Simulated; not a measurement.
# OCSiH6, r2SCAN: a self-consistent calculation at fixed positions

Program: an electronic-structure code (development build), plane waves with its own PAW datasets. The system is an isolated atom, molecule or cluster in a periodic box.

## Input

Lengths are in Å, energies in eV and positions fractional. Keys for the starting density, mixing and convergence are left out.

```yaml
crystal:
  lattice:
    - [13.237199, 0.0, 0.0]
    - [0.0, 13.874058, 0.0]
    - [0.0, 0.0, 13.563403]
  atoms:
    - { symbol: O, position: [0.54786933, 0.555299212, 0.521426218] }
    - { symbol: C, position: [0.551042055, 0.569418586, 0.420258566] }
    - { symbol: Si, position: [0.463504448, 0.452896935, 0.540453638] }
    - { symbol: H, position: [0.607197634, 0.625228409, 0.407703587] }
    - { symbol: H, position: [0.481626614, 0.590764698, 0.395072435] }
    - { symbol: H, position: [0.579939314, 0.507015202, 0.383355332] }
    - { symbol: H, position: [0.412011805, 0.434090312, 0.459299785] }
    - { symbol: H, position: [0.392802366, 0.486753167, 0.616644668] }
    - { symbol: H, position: [0.51733984, 0.374771591, 0.578214402] }
kpoints:
  mp_grid: { grid: [1, 1, 1], shift: [0.0, 0.0, 0.0] }
magnetization:
  spin_polarized: false
scf:
  occupations: { method: fixed }
  lower_state_search: "off"
hamiltonian:
  pseudopotentials: { kind: paw }
  xc: r2scan
basis:
  ecutwfc: 500
```

## Result

- Free energy: -1554.3928 eV per cell, -172.7103 eV per atom (its zero depends on the PAW datasets)
- Valence electrons: 20
- k-points at the start of the run: 1
- Spin: not polarised

Electrons near each atom are the smooth valence density's integral over a sphere (radii in Å: O 0.95, C 1.06, Si 1.40, H 0.66). The spheres may overlap, only waves up to 11 Å⁻¹ are summed, and the values aren't ionic charges.

| Atom | Electrons |
|---|---|
| O 1 | 5.90 |
| C 2 | 4.97 |
| Si 3 | 4.44 |
| H 4 | 0.90 |
| H 5 | 0.98 |
| H 6 | 0.92 |
| H 7 | 0.84 |
| H 8 | 0.75 |
| H 9 | 0.79 |

Long-wave Fourier components of the smooth valence density, as its integral over the cell times exp(-iG·r), in electrons:

| h k l | d, Å | Re | Im |
|---|---|---|---|
| 0 1 0 | 13.874 | -17.8 | 2.75 |
| 0 0 1 | 13.563 | -17.8 | -0.95 |
| 1 0 0 | 13.237 | -18.1 | 2.13 |
| 0 1 1 | 9.699 | 17.5 | -1.68 |
| 0 1 -1 | 9.699 | 14.1 | -3.18 |
| 1 1 0 | 9.577 | 14.2 | -4.29 |
| 1 -1 0 | 9.577 | 18.0 | 0.72 |
| 1 0 1 | 9.473 | 17.4 | -1.11 |
| 1 0 -1 | 9.473 | 14.9 | -2.81 |
| 1 1 1 | 7.824 | -15.3 | 3.55 |
| 1 1 -1 | 7.824 | -9.95 | 4.23 |
| 1 -1 1 | 7.824 | -15.7 | -1.61 |
| 1 -1 -1 | 7.824 | -16.4 | 0.49 |
| 0 2 0 | 6.937 | 12.1 | -4.85 |

This state isn't known to be the ground state.
